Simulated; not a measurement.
# Sm2P4Cu2Co, r2SCAN: a self-consistent calculation at fixed positions

Program: an electronic-structure code (development build), plane waves with its own PAW datasets. The cell is a crystal's, with a point defect. It was generated, and needn't be a real material.

## Input

Lengths are in Å, energies in eV and positions fractional. Keys for the starting density, mixing and convergence are left out.

```yaml
crystal:
  lattice:
    - [-0.024314, 3.888354, -0.13519]
    - [3.916254, -0.024314, -0.083641]
    - [2.157642, 2.274149, -10.111794]
  atoms:
    - { symbol: Sm, position: [0.114803, 0.138644, 0.769725] }
    - { symbol: Sm, position: [0.87568, 0.942688, 0.231822] }
    - { symbol: P, position: [0.331633, 0.308721, 0.315371] }
    - { symbol: P, position: [0.662266, 0.643936, 0.694252] }
    - { symbol: Cu, position: [0.796055, 0.258236, 0.4867] }
    - { symbol: Cu, position: [0.293362, 0.741381, 0.500177] }
    - { symbol: P, position: [0.478114, 0.988366, 0.985423] }
    - { symbol: P, position: [0.995543, 0.481424, 0.0114] }
    - { symbol: Co, position: [0.559688, 0.491749, 0.118568] }
kpoints:
  mp_grid: { grid: [5, 5, 2], shift: [0.5, 0.0, 0.5] }
magnetization:
  spin_polarized: false
scf:
  occupations: { method: fermi_dirac }
  lower_state_search: standard
hamiltonian:
  pseudopotentials: { kind: paw }
  xc: r2scan
basis:
  ecutwfc: 500
```

## Result

- Free energy: -37941.1219 eV per cell, -4215.6802 eV per atom (its zero depends on the PAW datasets)
- Energy extrapolated to zero smearing: -37940.9402 eV per cell
- Valence electrons: 107
- k-points at the start of the run: 25
- Spin: not polarised

Electrons near each atom are the smooth valence density's integral over a sphere (radii in Å: Sm 1.40, P 1.39, Cu 1.40, Co 1.39). The spheres may overlap, only waves up to 11 Å⁻¹ are summed, and the values aren't ionic charges.

| Atom | Electrons |
|---|---|
| Sm 1 | 13.75 |
| Sm 2 | 13.93 |
| P 3 | 5.08 |
| P 4 | 4.49 |
| Cu 5 | 18.39 |
| Cu 6 | 18.35 |
| P 7 | 4.59 |
| P 8 | 5.57 |
| Co 9 | 18.05 |

Long-wave Fourier components of the smooth valence density, as its integral over the cell times exp(-iG·r), in electrons:

| h k l | d, Å | Re | Im |
|---|---|---|---|
| 0 0 1 | 9.977 | -15.5 | -12.5 |
| 0 0 2 | 4.989 | 12.8 | -11.6 |
| 0 1 1 | 3.872 | -0.17 | 5.17 |
| 1 0 1 | 3.860 | 7.98 | 12.1 |
| 0 1 0 | 3.809 | -1.68 | -5.60 |
| 1 0 0 | 3.761 | -0.13 | 5.29 |
| 1 0 2 | 3.458 | -4.41 | 12.0 |
| 0 1 2 | 3.438 | -8.81 | 18.0 |
| 0 0 3 | 3.326 | -36.8 | -14.4 |
| 0 1 -1 | 3.311 | -10.8 | -7.01 |
| 1 0 -1 | 3.256 | -20.6 | -4.26 |
| 1 0 3 | 2.884 | -0.97 | 4.57 |
| 0 1 3 | 2.857 | -8.45 | 14.2 |
| 1 -1 0 | 2.776 | -0.85 | 6.82 |

This state isn't known to be the ground state.
